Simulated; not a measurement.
# Tl3Lu, HSE06: a self-consistent calculation at fixed positions

Program: an electronic-structure code (development build), plane waves with its own PAW datasets. The cell is strained, with displaced atoms. It was generated, and needn't be a real material.

## Input

Lengths are in Å, energies in eV and positions fractional. Keys for the starting density, mixing and convergence are left out.

```yaml
crystal:
  lattice:
    - [4.881468, 0.050498, -0.002253]
    - [0.050498, 4.631233, -0.038366]
    - [-0.002253, -0.038366, 4.765132]
  atoms:
    - { symbol: Tl, position: [0.977564, 0.596822, 0.525043] }
    - { symbol: Tl, position: [0.539927, 0.998519, 0.387869] }
    - { symbol: Tl, position: [0.49147, 0.541937, 0.963619] }
    - { symbol: Lu, position: [0.019035, 0.067042, 0.961024] }
kpoints:
  mp_grid: { grid: [2, 2, 2], shift: [0, 0, 0] }
magnetization:
  spin_polarized: false
scf:
  occupations: { method: methfessel_paxton, width: 0.1255 }
hamiltonian:
  pseudopotentials: { kind: paw }
  xc: hse06
basis:
  ecutwfc: 420
```

## Result

The hybrid ran on the mesh above. Its free energy and density were then corrected to a 4×4×4 mesh, by adding the change that a PBE run showed between the two meshes.

- Free energy: -49075.1819 eV per cell, -12268.7955 eV per atom (its zero depends on the PAW datasets)
- Valence electrons: 64
- k-points at the start of the run: 8
- Spin: not polarised

Electrons near each atom are the smooth valence density's integral over a sphere (radii in Å: Tl 1.40, Lu 1.40). The spheres may overlap, only waves up to 11 Å⁻¹ are summed, and the values aren't ionic charges.

| Atom | Electrons |
|---|---|
| Tl 1 | 11.38 |
| Tl 2 | 11.37 |
| Tl 3 | 11.35 |
| Lu 4 | 22.72 |

Long-wave Fourier components of the smooth valence density, as its integral over the cell times exp(-iG·r), in electrons:

| h k l | d, Å | Re | Im |
|---|---|---|---|
| 1 0 0 | 4.881 | 11.2 | 0.82 |
| 0 0 1 | 4.765 | 12.6 | 2.47 |
| 0 1 0 | 4.630 | 11.3 | -0.31 |
| 1 0 -1 | 3.410 | 6.32 | -13.9 |
| 1 0 1 | 3.408 | 9.75 | 3.67 |
| 1 1 0 | 3.395 | 8.68 | -5.59 |
| 0 1 -1 | 3.348 | 8.45 | -5.94 |
| 1 -1 0 | 3.324 | 11.4 | 4.48 |
| 0 1 1 | 3.294 | 9.76 | -13.1 |
| 1 1 -1 | 2.781 | 27.0 | -21.3 |
| 1 1 1 | 2.749 | 32.3 | -5.46 |
| 1 -1 1 | 2.741 | 29.9 | 17.8 |
| 1 -1 -1 | 2.712 | 29.4 | 1.23 |
| 2 0 0 | 2.440 | 29.5 | -4.01 |

This state isn't known to be the ground state.
